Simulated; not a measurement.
# Ag4Cs8S12Se, r2SCAN: a self-consistent calculation at fixed positions

Program: an electronic-structure code (development build), plane waves with its own PAW datasets. The cell is a crystal's, with a point defect. It was generated, and needn't be a real material.

## Input

Lengths are in Å, energies in eV and positions fractional. Keys for the starting density, mixing and convergence are left out.

```yaml
crystal:
  lattice:
    - [8.994125, -6.0e-06, -4.0e-06]
    - [2.248536, -7.972516, 1.4e-05]
    - [4.497068, 1.9e-05, -11.528929]
  atoms:
    - { symbol: Ag, position: [0.101001, 0.080801, 0.252959] }
    - { symbol: Ag, position: [0.610761, 0.081781, 0.248126] }
    - { symbol: Ag, position: [0.413952, 0.910785, 0.739933] }
    - { symbol: Ag, position: [0.914079, 0.908924, 0.728848] }
    - { symbol: Cs, position: [0.260784, 0.999484, 0.5102] }
    - { symbol: Cs, position: [0.752112, 0.985799, 0.503459] }
    - { symbol: Cs, position: [0.016761, 0.965878, 0.996967] }
    - { symbol: Cs, position: [0.490015, 0.003321, 0.014588] }
    - { symbol: Cs, position: [0.255983, 0.506356, 0.249008] }
    - { symbol: Cs, position: [0.738832, 0.521909, 0.258021] }
    - { symbol: Cs, position: [0.268626, 0.48819, 0.739261] }
    - { symbol: Cs, position: [0.763208, 0.432213, 0.736035] }
    - { symbol: S, position: [0.396222, 0.902904, 0.246777] }
    - { symbol: S, position: [0.906014, 0.888614, 0.250985] }
    - { symbol: S, position: [0.075268, 0.135317, 0.745569] }
    - { symbol: S, position: [0.576141, 0.125052, 0.771483] }
    - { symbol: S, position: [0.441555, 0.252381, 0.457305] }
    - { symbol: S, position: [0.951467, 0.247268, 0.465417] }
    - { symbol: S, position: [0.334978, 0.744803, 0.959282] }
    - { symbol: S, position: [0.847774, 0.760379, 0.954496] }
    - { symbol: S, position: [0.025383, 0.756842, 0.532257] }
    - { symbol: S, position: [0.535539, 0.728986, 0.539486] }
    - { symbol: S, position: [0.144658, 0.253374, 0.054612] }
    - { symbol: S, position: [0.696972, 0.22668, 0.033942] }
    - { symbol: Se, position: [0.555824, 0.618874, 0.051169] }
kpoints:
  mp_grid: { grid: [3, 3, 2], shift: [0.0, 0.0, 0.5] }
magnetization:
  spin_polarized: false
scf:
  occupations: { method: fermi_dirac, width: 0.1054 }
  lower_state_search: "off"
hamiltonian:
  pseudopotentials: { kind: paw }
  xc: r2scan
basis:
  ecutwfc: 500
```

## Result

- Free energy: -92252.2301 eV per cell, -3690.0892 eV per atom (its zero depends on the PAW datasets)
- Energy extrapolated to zero smearing: -92251.6735 eV per cell
- Valence electrons: 236
- k-points at the start of the run: 9
- Spin: not polarised

Electrons near each atom are the smooth valence density's integral over a sphere (radii in Å: Ag 1.40, Cs 1.40, S 1.32, Se 1.40). The spheres may overlap, only waves up to 11 Å⁻¹ are summed, and the values aren't ionic charges.

| Atom | Electrons |
|---|---|
| Ag 1 | 17.88 |
| Ag 2 | 17.86 |
| Ag 3 | 17.84 |
| Ag 4 | 17.86 |
| Cs 5 | 6.75 |
| Cs 6 | 6.75 |
| Cs 7 | 6.75 |
| Cs 8 | 6.80 |
| Cs 9 | 6.68 |
| Cs 10 | 6.67 |
| Cs 11 | 6.67 |
| Cs 12 | 6.69 |
| S 13 | 5.12 |
| S 14 | 5.14 |
| S 15 | 5.10 |
| S 16 | 5.09 |
| S 17 | 5.06 |
| S 18 | 5.04 |
| S 19 | 5.10 |
| S 20 | 5.05 |
| S 21 | 5.10 |
| S 22 | 5.08 |
| S 23 | 5.05 |
| S 24 | 5.04 |
| Se 25 | 14.66 |

Long-wave Fourier components of the smooth valence density, as its integral over the cell times exp(-iG·r), in electrons:

| h k l | d, Å | Re | Im |
|---|---|---|---|
| 0 0 1 | 11.529 | 9.68 | -5.30 |
| 1 0 1 | 8.104 | -12.0 | 8.00 |
| 1 0 0 | 8.104 | -12.5 | 5.20 |
| 0 1 0 | 7.973 | 67.2 | 10.2 |
| 1 1 0 | 6.581 | 10.0 | -11.7 |
| 1 1 1 | 6.581 | 2.73 | -10.6 |
| 0 1 -1 | 6.557 | 13.9 | 6.56 |
| 0 1 1 | 6.557 | -34.4 | 9.68 |
| 0 0 2 | 5.764 | -39.9 | -17.1 |
| 1 0 2 | 5.747 | -6.36 | 9.63 |
| 1 0 -1 | 5.747 | -14.8 | -0.32 |
| 1 1 -1 | 5.120 | 9.72 | -10.4 |
| 1 1 2 | 5.120 | -4.96 | -12.9 |
| 1 -1 1 | 5.075 | 8.67 | -1.55 |

This state isn't known to be the ground state.
